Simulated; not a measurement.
# ClOs2P2, PBE with spin-orbit coupling: a self-consistent calculation at fixed positions

Program: an electronic-structure code (development build), plane waves with its own PAW datasets. The cell is a known structure type with other elements put in, then strained and with its atoms displaced. It was generated, and needn't be a real material.

## Input

Lengths are in Å, energies in eV and positions fractional. Keys for the starting density, mixing and convergence are left out.

```yaml
crystal:
  lattice:
    - [0.008108, 3.710943, 0.007156]
    - [3.707299, 0.008108, 0.005824]
    - [1.847967, 1.847562, -6.212322]
  atoms:
    - { symbol: Cl, position: [0.985621, 0.003566, 0.00274] }
    - { symbol: Os, position: [0.743982, 0.193848, 0.502554] }
    - { symbol: Os, position: [0.246626, 0.781186, 0.477812] }
    - { symbol: P, position: [0.426054, 0.353454, 0.311466] }
    - { symbol: P, position: [0.580828, 0.571905, 0.766708] }
kpoints:
  mp_grid: { grid: [5, 5, 3], shift: [0.0, 0.5, 0.5] }
magnetization:
  noncollinear: true
  spin_orbit: true
scf:
  occupations: { method: fermi_dirac, width: 0.06 }
hamiltonian:
  pseudopotentials: { kind: paw_fr }
  xc: pbe
basis:
  ecutwfc: 420
```

## Result

- Free energy: -25414.8196 eV per cell, -5082.9639 eV per atom (its zero depends on the PAW datasets)
- Energy extrapolated to zero smearing: -25414.7975 eV per cell
- Valence electrons: 49
- k-points at the start of the run: 38
- Spin: spinor wavefunctions, with every site's spin moment under 0.01 μB

Electrons near each atom are the smooth valence density's integral over a sphere (radii in Å: Cl 1.28, Os 1.40, P 1.39). The spheres may overlap, only waves up to 11 Å⁻¹ are summed, and the values aren't ionic charges.

| Atom | Electrons |
|---|---|
| Cl 1 | 6.13 |
| Os 2 | 15.69 |
| Os 3 | 15.57 |
| P 4 | 6.38 |
| P 5 | 4.46 |

Long-wave Fourier components of the smooth valence density, as its integral over the cell times exp(-iG·r), in electrons:

| h k l | d, Å | Re | Im |
|---|---|---|---|
| 0 0 1 | 6.219 | -22.6 | -1.56 |
| 1 0 0 | 3.560 | -0.08 | 0.45 |
| 0 1 0 | 3.556 | 6.56 | -0.53 |
| 1 0 1 | 3.552 | 1.43 | 0.63 |
| 0 1 1 | 3.550 | -2.20 | -0.65 |
| 0 0 2 | 3.109 | 19.1 | 3.93 |
| 1 0 -1 | 2.770 | 6.35 | 0.62 |
| 0 1 -1 | 2.768 | -0.66 | 0.92 |
| 1 0 2 | 2.760 | 7.81 | -0.88 |
| 0 1 2 | 2.759 | 7.63 | -0.46 |
| 1 1 1 | 2.628 | -10.1 | -2.59 |
| 1 -1 0 | 2.617 | -9.91 | 0.36 |
| 1 1 0 | 2.425 | 16.4 | 1.81 |
| 1 1 2 | 2.417 | 14.7 | 3.64 |

This state isn't known to be the ground state.
